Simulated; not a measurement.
# Ge12Ba12Pt12, PBEsol: a self-consistent calculation at fixed positions

Program: an electronic-structure code (development build), plane waves with its own PAW datasets. The cell is a slab in vacuum. It was generated, and needn't be a real material.

## Input

Lengths are in Å, energies in eV and positions fractional. Keys for the starting density, mixing and convergence are left out.

```yaml
crystal:
  lattice:
    - [6.661269, 0.0, 0.0]
    - [-0.141222, -6.817939, 0.0]
    - [0.0, 0.0, 36.89523956]
  atoms:
    - { symbol: Ge, position: [0.838984, 0.826032, 0.36376147] }
    - { symbol: Ge, position: [0.823579, 0.864387, 0.54245833] }
    - { symbol: Ge, position: [0.796505, 0.905759, 0.71212707] }
    - { symbol: Ge, position: [0.352638, 0.14486, 0.32547273] }
    - { symbol: Ge, position: [0.346413, 0.185259, 0.50410988] }
    - { symbol: Ge, position: [0.294831, 0.19617, 0.68627974] }
    - { symbol: Ge, position: [0.141982, 0.653102, 0.27093583] }
    - { symbol: Ge, position: [0.101478, 0.67672, 0.45673868] }
    - { symbol: Ge, position: [0.116128, 0.724242, 0.63807722] }
    - { symbol: Ge, position: [0.663623, 0.341311, 0.23038203] }
    - { symbol: Ge, position: [0.609411, 0.358164, 0.41123219] }
    - { symbol: Ge, position: [0.617202, 0.389449, 0.60285271] }
    - { symbol: Ba, position: [0.109856, 0.136095, 0.23778349] }
    - { symbol: Ba, position: [0.115665, 0.170709, 0.41660129] }
    - { symbol: Ba, position: [0.122327, 0.198816, 0.59853921] }
    - { symbol: Ba, position: [0.671987, 0.88492, 0.2783105] }
    - { symbol: Ba, position: [0.639085, 0.868474, 0.45044028] }
    - { symbol: Ba, position: [0.630902, 0.915102, 0.63693512] }
    - { symbol: Ba, position: [0.837424, 0.339112, 0.32633007] }
    - { symbol: Ba, position: [0.81795, 0.420045, 0.50057488] }
    - { symbol: Ba, position: [0.844336, 0.404608, 0.68701001] }
    - { symbol: Ba, position: [0.351241, 0.646378, 0.36942299] }
    - { symbol: Ba, position: [0.313504, 0.654166, 0.54448304] }
    - { symbol: Ba, position: [0.320643, 0.694999, 0.72615763] }
    - { symbol: Pt, position: [0.37537, 0.432336, 0.28630675] }
    - { symbol: Pt, position: [0.379856, 0.434539, 0.46950695] }
    - { symbol: Pt, position: [0.396661, 0.480491, 0.64436184] }
    - { symbol: Pt, position: [0.899832, 0.597803, 0.40974639] }
    - { symbol: Pt, position: [0.893183, 0.587416, 0.58517157] }
    - { symbol: Pt, position: [0.851551, 0.652879, 0.76961798] }
    - { symbol: Pt, position: [0.595494, 0.113933, 0.36921095] }
    - { symbol: Pt, position: [0.638958, 0.135998, 0.54655367] }
    - { symbol: Pt, position: [0.545033, 0.118229, 0.73235881] }
    - { symbol: Pt, position: [0.087572, 0.921854, 0.3171879] }
    - { symbol: Pt, position: [0.055466, 0.888783, 0.49507182] }
    - { symbol: Pt, position: [0.074293, 0.944628, 0.67567167] }
kpoints:
  mp_grid: { grid: [3, 3, 1], shift: [0.5, 0.5, 0.0] }
magnetization:
  spin_polarized: false
scf:
  occupations: { method: fermi_dirac, width: 0.0201 }
  lower_state_search: "off"
hamiltonian:
  pseudopotentials: { kind: paw }
  xc: pbesol
efield:
  axis: 3
  dipole_correction: true
  amplitude: -0.135
basis:
  ecutwfc: 420
```

## Result

- Free energy: -270015.1519 eV per cell, -7500.4209 eV per atom (its zero depends on the PAW datasets)
- Energy extrapolated to zero smearing: -270015.1435 eV per cell
- Valence electrons: 504
- k-points at the start of the run: 5
- Spin: not polarised

Electrons near each atom are the smooth valence density's integral over a sphere (radii in Å: Ge 1.40, Ba 1.40, Pt 1.40). The spheres may overlap, only waves up to 11 Å⁻¹ are summed, and the values aren't ionic charges.

| Atom | Electrons |
|---|---|
| Ge 1 | 13.22 |
| Ge 2 | 13.43 |
| Ge 3 | 13.25 |
| Ge 4 | 13.45 |
| Ge 5 | 13.37 |
| Ge 6 | 13.27 |
| Ge 7 | 13.08 |
| Ge 8 | 14.04 |
| Ge 9 | 13.66 |
| Ge 10 | 12.56 |
| Ge 11 | 13.26 |
| Ge 12 | 13.39 |
| Ba 13 | 7.37 |
| Ba 14 | 7.39 |
| Ba 15 | 7.40 |
| Ba 16 | 7.38 |
| Ba 17 | 7.43 |
| Ba 18 | 7.40 |
| Ba 19 | 7.47 |
| Ba 20 | 7.47 |
| Ba 21 | 7.38 |
| Ba 22 | 7.42 |
| Ba 23 | 7.42 |
| Ba 24 | 7.36 |
| Pt 25 | 17.06 |
| Pt 26 | 17.28 |
| Pt 27 | 17.20 |
| Pt 28 | 17.28 |
| Pt 29 | 17.10 |
| Pt 30 | 16.69 |
| Pt 31 | 17.32 |
| Pt 32 | 17.11 |
| Pt 33 | 16.96 |
| Pt 34 | 17.15 |
| Pt 35 | 17.44 |
| Pt 36 | 17.62 |

Long-wave Fourier components of the smooth valence density, as its integral over the cell times exp(-iG·r), in electrons:

| h k l | d, Å | Re | Im |
|---|---|---|---|
| 0 0 1 | 36.895 | -293 | -1.40 |
| 0 0 2 | 18.448 | -35.5 | -0.08 |
| 0 0 3 | 12.298 | 87.0 | -1.87 |
| 0 0 4 | 9.224 | 31.2 | 7.53 |
| 0 0 5 | 7.379 | -50.2 | -7.09 |
| 0 1 0 | 6.818 | -3.56 | 5.55 |
| 0 1 1 | 6.704 | -17.3 | 3.94 |
| 0 1 -1 | 6.704 | 28.1 | -14.0 |
| 1 0 0 | 6.660 | 6.96 | 11.3 |
| 1 0 1 | 6.554 | -23.1 | 1.07 |
| 1 0 -1 | 6.554 | 10.3 | -8.59 |
| 0 1 2 | 6.395 | -21.8 | 7.20 |
| 0 1 -2 | 6.395 | -12.5 | -0.05 |
| 1 0 2 | 6.264 | 2.44 | 5.78 |

This state isn't known to be the ground state.
